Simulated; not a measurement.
# Y2B4Ru6, PBE: a self-consistent calculation at fixed positions

Program: an electronic-structure code (development build), plane waves with its own PAW datasets. The cell is a slab in vacuum. It was generated, and needn't be a real material.

## Input

Lengths are in Å, energies in eV and positions fractional. Keys for the starting density, mixing and convergence are left out.

```yaml
crystal:
  lattice:
    - [3.05124, 0.0, 0.0]
    - [0.013079, -5.508176, 0.0]
    - [0.0, 0.0, 25.72584075]
  atoms:
    - { symbol: "Y", position: [0.981005, 0.785791, 0.37340141] }
    - { symbol: "Y", position: [0.982194, 0.298793, 0.5829004] }
    - { symbol: B, position: [0.985, 0.302696, 0.45679622] }
    - { symbol: B, position: [0.924839, 0.807878, 0.63718014] }
    - { symbol: B, position: [0.005709, 0.280192, 0.33040708] }
    - { symbol: B, position: [0.033152, 0.757114, 0.52127188] }
    - { symbol: Ru, position: [0.607579, 0.558126, 0.48734095] }
    - { symbol: Ru, position: [0.518209, 0.047529, 0.66524145] }
    - { symbol: Ru, position: [0.490186, 0.020361, 0.48545667] }
    - { symbol: Ru, position: [0.465716, 0.538115, 0.66959292] }
    - { symbol: Ru, position: [0.490617, 0.294189, 0.39398322] }
    - { symbol: Ru, position: [0.435835, 0.807902, 0.57769244] }
kpoints:
  mp_grid: { grid: [6, 3, 1], shift: [0.0, 0.5, 0.0] }
magnetization:
  spin_polarized: false
scf:
  occupations: { method: fermi_dirac }
  lower_state_search: "off"
hamiltonian:
  pseudopotentials: { kind: paw }
  xc: pbe
efield:
  axis: 3
  dipole_correction: true
  amplitude: -0.233
basis:
  ecutwfc: 420
```

## Result

- Free energy: -43589.3447 eV per cell, -3632.4454 eV per atom (its zero depends on the PAW datasets)
- Energy extrapolated to zero smearing: -43589.1335 eV per cell
- Valence electrons: 130
- k-points at the start of the run: 10
- Spin: not polarised

Electrons near each atom are the smooth valence density's integral over a sphere (radii in Å: Y 1.40, B 1.15, Ru 1.40). The spheres may overlap, only waves up to 11 Å⁻¹ are summed, and the values aren't ionic charges.

| Atom | Electrons |
|---|---|
| Y 1 | 8.86 |
| Y 2 | 9.01 |
| B 3 | 3.07 |
| B 4 | 3.25 |
| B 5 | 2.36 |
| B 6 | 3.53 |
| Ru 7 | 15.67 |
| Ru 8 | 15.27 |
| Ru 9 | 15.26 |
| Ru 10 | 15.01 |
| Ru 11 | 15.27 |
| Ru 12 | 15.69 |

Long-wave Fourier components of the smooth valence density, as the integral over the cell of the density times exp(-iG·r), in electrons:

| h k l | d, Å | Re | Im |
|---|---|---|---|
| 0 0 1 | 25.726 | -100 | 19.5 |
| 0 0 2 | 12.863 | 35.6 | -17.5 |
| 0 0 3 | 8.575 | 13.2 | -2.99 |
| 0 0 4 | 6.431 | -18.5 | 18.9 |
| 0 1 0 | 5.508 | 0.71 | 2.03 |
| 0 1 1 | 5.386 | -9.15 | -0.14 |
| 0 1 -1 | 5.386 | 6.97 | -5.45 |
| 0 0 5 | 5.145 | -4.71 | -13.5 |
| 0 1 2 | 5.064 | 14.1 | -0.45 |
| 0 1 -2 | 5.064 | -11.1 | 9.25 |
| 0 1 3 | 4.635 | -13.7 | -0.07 |
| 0 1 -3 | 4.635 | 12.0 | -11.1 |
| 0 0 6 | 4.288 | 23.1 | -5.25 |
| 0 1 4 | 4.184 | 9.59 | 2.06 |

This state isn't known to be the ground state.
